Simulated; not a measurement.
# Ca4As6, HSE06: a self-consistent calculation at fixed positions

Program: an electronic-structure code (development build), plane waves with its own PAW datasets. The cell is a known structure type with other elements put in, at an estimated volume. It was generated, and needn't be a real material.

## Input

Lengths are in Å, energies in eV and positions fractional. Keys for the starting density, mixing and convergence are left out.

```yaml
crystal:
  lattice:
    - [-4.650633, 0.0, 4.401592]
    - [4.650633, 0.0, 4.401592]
    - [0.0, 6.99507, 4.401592]
  atoms:
    - { symbol: Ca, position: [0.75, 0.25, 0.5] }
    - { symbol: Ca, position: [0.25, 0.75, 0.5] }
    - { symbol: As, position: [0.1246, 0.1246, 0.1424] }
    - { symbol: As, position: [0.267, 0.267, 0.8576] }
    - { symbol: As, position: [0.8754, 0.8754, 0.8576] }
    - { symbol: As, position: [0.733, 0.733, 0.1424] }
    - { symbol: As, position: [0.8565, 0.8565, 0.287] }
    - { symbol: As, position: [0.1435, 0.1435, 0.713] }
    - { symbol: Ca, position: [0.71227, 0.28773, 0.0] }
    - { symbol: Ca, position: [0.28773, 0.71227, 0.0] }
kpoints:
  mp_grid: { grid: [2, 2, 2], shift: [0, 0, 0] }
magnetization:
  spin_polarized: false
scf:
  occupations: { method: fermi_dirac, width: 0.0231 }
hamiltonian:
  pseudopotentials: { kind: paw }
  xc: hse06
basis:
  ecutwfc: 420
```

## Result

The hybrid ran on the mesh above. Its free energy and density were then corrected to a 3×3×3 mesh, by adding the change that a PBE run showed between the two meshes.

- Free energy: -36407.6669 eV per cell, -3640.7667 eV per atom (its zero depends on the PAW datasets)
- Valence electrons: 130
- k-points at the start of the run: 5
- Spin: not polarised

Electrons near each atom are the smooth valence density's integral over a sphere (radii in Å: Ca 1.40, As 1.40). The spheres may overlap, only waves up to 11 Å⁻¹ are summed, and the values aren't ionic charges.

| Atom | Electrons |
|---|---|
| Ca 1 | 8.25 |
| Ca 2 | 8.25 |
| As 3 | 15.11 |
| As 4 | 15.11 |
| As 5 | 15.11 |
| As 6 | 15.11 |
| As 7 | 15.06 |
| As 8 | 15.06 |
| Ca 9 | 8.31 |
| Ca 10 | 8.31 |

Long-wave Fourier components of the smooth valence density, as its integral over the cell times exp(-iG·r), in electrons:

| h k l | d, Å | Re | Im |
|---|---|---|---|
| 0 0 1 | 6.995 | 28.1 | 0.00 |
| 0 1 0 | 5.815 | 28.6 | 0.00 |
| 0 1 1 | 5.815 | 28.6 | 0.00 |
| 1 0 0 | 5.815 | 28.6 | 0.00 |
| 1 0 1 | 5.815 | 28.6 | 0.00 |
| 1 -1 0 | 4.651 | 47.1 | 0.00 |
| 1 1 1 | 4.402 | -13.5 | 0.00 |
| 1 -1 1 | 3.873 | 25.0 | 0.00 |
| 1 -1 -1 | 3.873 | 25.0 | 0.00 |
| 0 1 2 | 3.768 | -20.3 | 0.00 |
| 0 1 -1 | 3.768 | -20.3 | 0.00 |
| 1 0 2 | 3.768 | -20.3 | 0.00 |
| 1 0 -1 | 3.768 | -20.3 | 0.00 |
| 1 1 0 | 3.725 | -1.83 | 0.00 |

This state isn't known to be the ground state.
